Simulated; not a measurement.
# InBi, r2SCAN: a self-consistent calculation at fixed positions

Program: an electronic-structure code (development build), plane waves with its own PAW datasets. The cell is a known structure type with other elements put in, at an estimated volume, with no exact symmetry. It was generated, and needn't be a real material.

## Input

Lengths are in Å, energies in eV and positions fractional. Keys for the starting density, mixing and convergence are left out.

```yaml
crystal:
  lattice:
    - [0.03227664, 3.35000453, 3.34915384]
    - [3.37423083, 0.03342541, 3.34800606]
    - [3.36267672, 3.33730264, 0.04497952]
  atoms:
    - { symbol: In, position: [0.249857, 0.279885, 0.237184] }
    - { symbol: Bi, position: [0.997989, 0.978704, 0.004865] }
kpoints:
  mp_grid: { grid: [5, 5, 5], shift: [0.5, 0.5, 0.0] }
magnetization:
  spin_polarized: false
scf:
  occupations: { method: fermi_dirac }
  lower_state_search: "off"
hamiltonian:
  pseudopotentials: { kind: paw }
  xc: r2scan
basis:
  ecutwfc: 500
```

## Result

- Free energy: -18022.8710 eV per cell, -9011.4355 eV per atom (its zero depends on the PAW datasets)
- Energy extrapolated to zero smearing: -18022.8698 eV per cell
- Valence electrons: 28
- k-points at the start of the run: 63
- Spin: not polarised

Electrons near each atom are the smooth valence density's integral over a sphere (radii in Å: In 1.40, Bi 1.40). The spheres may overlap, only waves up to 11 Å⁻¹ are summed, and the values aren't ionic charges.

| Atom | Electrons |
|---|---|
| In 1 | 11.47 |
| Bi 2 | 12.98 |

Long-wave Fourier components of the smooth valence density, as its integral over the cell times exp(-iG·r), in electrons:

| h k l | d, Å | Re | Im |
|---|---|---|---|
| 1 1 1 | 3.894 | 10.9 | 10.2 |
| 1 0 0 | 3.844 | 9.95 | -8.93 |
| 0 1 0 | 3.842 | 8.19 | -7.58 |
| 0 0 1 | 3.824 | 10.6 | -9.30 |
| 0 1 1 | 3.352 | 0.60 | 1.79 |
| 1 0 1 | 3.327 | 0.60 | -0.82 |
| 1 1 0 | 3.326 | 0.62 | 2.80 |
| 1 2 1 | 2.376 | 11.3 | -0.32 |
| 1 1 2 | 2.368 | 11.7 | 0.33 |
| 2 1 1 | 2.368 | 11.7 | 0.10 |
| 1 -1 0 | 2.354 | 11.4 | 0.42 |
| 1 0 -1 | 2.346 | 11.6 | -0.22 |
| 0 1 -1 | 2.336 | 11.2 | -0.63 |
| 1 2 2 | 2.032 | 3.26 | -3.75 |

This state isn't known to be the ground state.
